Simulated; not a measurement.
# Co2O2Cl2, a composed functional: a self-consistent calculation at fixed positions

Program: an electronic-structure code (development build), plane waves with its own PAW datasets. The cell is a known structure type with other elements put in, at an estimated volume. It was generated, and needn't be a real material.

## Input

Lengths are in Å, energies in eV and positions fractional. Keys for the starting density, mixing and convergence are left out.

```yaml
crystal:
  lattice:
    - [3.511143, 0.0, 0.0]
    - [0.0, 3.501444, 0.0]
    - [0.0, 0.0, 7.439356]
  atoms:
    - { symbol: Co, position: [0.0, 0.5, 0.07], spin: 3.0 }
    - { symbol: Co, position: [0.5, 0.0, 0.93], spin: 3.0 }
    - { symbol: O, position: [0.0, 0.0, 0.94] }
    - { symbol: O, position: [0.5, 0.5, 0.06] }
    - { symbol: Cl, position: [0.0, 0.0, 0.3] }
    - { symbol: Cl, position: [0.5, 0.5, 0.7] }
kpoints:
  mp_grid: { grid: [5, 5, 3], shift: [0, 0, 0] }
magnetization:
  spin_polarized: true
scf:
  occupations: { method: cold, width: 0.0276 }
hamiltonian:
  pseudopotentials: { kind: paw }
  xc: { preset: r2scan0, exx: 0.222 }
basis:
  ecutwfc: 500
```

## Result

- Free energy: -13561.3083 eV per cell, -2260.2181 eV per atom (its zero depends on the PAW datasets)
- Energy extrapolated to zero smearing: -13561.3083 eV per cell
- Valence electrons: 60
- k-points at the start of the run: 18
- Spin: collinear
- Total spin moment of the cell: about 8.0 μB

Electrons near each atom are the smooth valence density's integral over a sphere (radii in Å: Co 1.39, O 0.95, Cl 1.28). The spheres may overlap, only waves up to 11 Å⁻¹ are summed, and the values aren't ionic charges. The spin moments are the program's own, from other spheres that don't overlap.

| Atom | Electrons | Spin moment, μB |
|---|---|---|
| Co 1 | 17.61 | 2.91 |
| Co 2 | 17.61 | 2.91 |
| O 3 | 5.96 | 0.49 |
| O 4 | 5.96 | 0.49 |
| Cl 5 | 6.23 | 0.29 |
| Cl 6 | 6.23 | 0.29 |

Long-wave Fourier components of the smooth valence density, as its integral over the cell times exp(-iG·r), in electrons:

| h k l | d, Å | Re | Im |
|---|---|---|---|
| 0 0 1 | 7.439 | 35.3 | 0.00 |
| 0 0 2 | 3.720 | 17.1 | 0.00 |
| 1 0 1 | 3.175 | 0.00 | -14.5 |
| 1 0 -1 | 3.175 | 0.00 | 14.5 |
| 0 1 1 | 3.168 | 0.00 | 6.92 |
| 0 1 -1 | 3.168 | 0.00 | -6.92 |
| 1 0 2 | 2.553 | 0.00 | -8.96 |
| 1 0 -2 | 2.553 | 0.00 | 8.96 |
| 0 1 2 | 2.550 | 0.00 | 25.8 |
| 0 1 -2 | 2.550 | 0.00 | -25.8 |
| 0 0 3 | 2.480 | 12.8 | 0.00 |
| 1 1 0 | 2.479 | -9.34 | 0.00 |
| 1 -1 0 | 2.479 | -9.34 | 0.00 |
| 1 1 1 | 2.352 | -13.8 | 0.00 |

This state isn't known to be the ground state. A hybrid can settle in a wrong state on a partly filled d or f shell, so these values are doubtful.
